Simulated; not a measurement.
# Li4Mn2Ge2O8, a composed functional: a self-consistent calculation at fixed positions

Program: an electronic-structure code (development build), plane waves with its own PAW datasets. The cell is a known structure type with other elements put in, then strained and with its atoms displaced. It was generated, and needn't be a real material.

## Input

Lengths are in Å, energies in eV and positions fractional. Keys for the starting density, mixing and convergence are left out.

```yaml
crystal:
  lattice:
    - [6.370104, 0.043057, -0.098003]
    - [0.036608, 5.43325, 0.004111]
    - [-0.077127, 0.003805, 5.097991]
  atoms:
    - { symbol: Li, position: [0.809424, 0.866071, 0.998216] }
    - { symbol: Li, position: [0.779512, 0.196035, 0.490841] }
    - { symbol: Li, position: [0.243346, 0.833475, 0.995286] }
    - { symbol: Li, position: [0.238577, 0.181126, 0.491539] }
    - { symbol: Mn, position: [0.512002, 0.322351, 0.016071] }
    - { symbol: Mn, position: [0.985972, 0.664558, 0.502928] }
    - { symbol: Ge, position: [0.973897, 0.364588, 0.980967] }
    - { symbol: Ge, position: [0.481931, 0.679259, 0.480867] }
    - { symbol: O, position: [0.518857, 0.680725, 0.138994] }
    - { symbol: O, position: [0.002428, 0.307805, 0.670136] }
    - { symbol: O, position: [0.525725, 0.391799, 0.599768] }
    - { symbol: O, position: [0.007744, 0.628609, 0.081974] }
    - { symbol: O, position: [0.790834, 0.190215, 0.089309] }
    - { symbol: O, position: [0.697216, 0.812195, 0.603345] }
    - { symbol: O, position: [0.208981, 0.154127, 0.087456] }
    - { symbol: O, position: [0.268017, 0.808409, 0.59842] }
kpoints:
  mp_grid: { grid: [3, 4, 4], shift: [0.5, 0.5, 0.5] }
magnetization:
  spin_polarized: false
scf:
  occupations: { method: fermi_dirac }
  lower_state_search: "off"
hamiltonian:
  pseudopotentials: { kind: paw }
  xc: { exchange: r2scan, correlation: pbe }
basis:
  ecutwfc: 500
```

## Result

- Free energy: -21782.6986 eV per cell, -1361.4187 eV per atom (its zero depends on the PAW datasets)
- Energy extrapolated to zero smearing: -21782.5779 eV per cell
- Valence electrons: 118
- k-points at the start of the run: 24
- Spin: not polarised

Electrons near each atom are the smooth valence density's integral over a sphere (radii in Å: Li 1.40, Mn 1.40, Ge 1.40, O 0.95). The spheres may overlap, only waves up to 11 Å⁻¹ are summed, and the values aren't ionic charges.

| Atom | Electrons |
|---|---|
| Li 1 | 3.71 |
| Li 2 | 3.66 |
| Li 3 | 3.79 |
| Li 4 | 3.27 |
| Mn 5 | 14.38 |
| Mn 6 | 14.37 |
| Ge 7 | 16.52 |
| Ge 8 | 15.92 |
| O 9 | 5.76 |
| O 10 | 5.95 |
| O 11 | 5.83 |
| O 12 | 6.03 |
| O 13 | 5.98 |
| O 14 | 5.87 |
| O 15 | 5.72 |
| O 16 | 5.89 |

Long-wave Fourier components of the smooth valence density, as its integral over the cell times exp(-iG·r), in electrons:

| h k l | d, Å | Re | Im |
|---|---|---|---|
| 1 0 0 | 6.367 | 2.04 | 3.53 |
| 0 1 0 | 5.433 | -24.0 | 1.66 |
| 0 0 1 | 5.096 | 1.62 | 0.66 |
| 1 1 0 | 4.161 | 2.24 | -7.28 |
| 1 -1 0 | 4.106 | -5.01 | 0.65 |
| 1 0 -1 | 4.039 | 5.25 | -1.71 |
| 1 0 1 | 3.921 | 4.67 | 6.46 |
| 0 1 1 | 3.720 | 1.78 | -35.1 |
| 0 1 -1 | 3.713 | -1.64 | -33.6 |
| 1 1 -1 | 3.253 | -1.54 | 3.24 |
| 1 -1 -1 | 3.231 | -2.27 | -1.59 |
| 1 1 1 | 3.194 | 0.61 | -0.54 |
| 2 0 0 | 3.184 | 34.5 | 2.02 |
| 1 -1 1 | 3.165 | -5.00 | -6.32 |

This state isn't known to be the ground state.
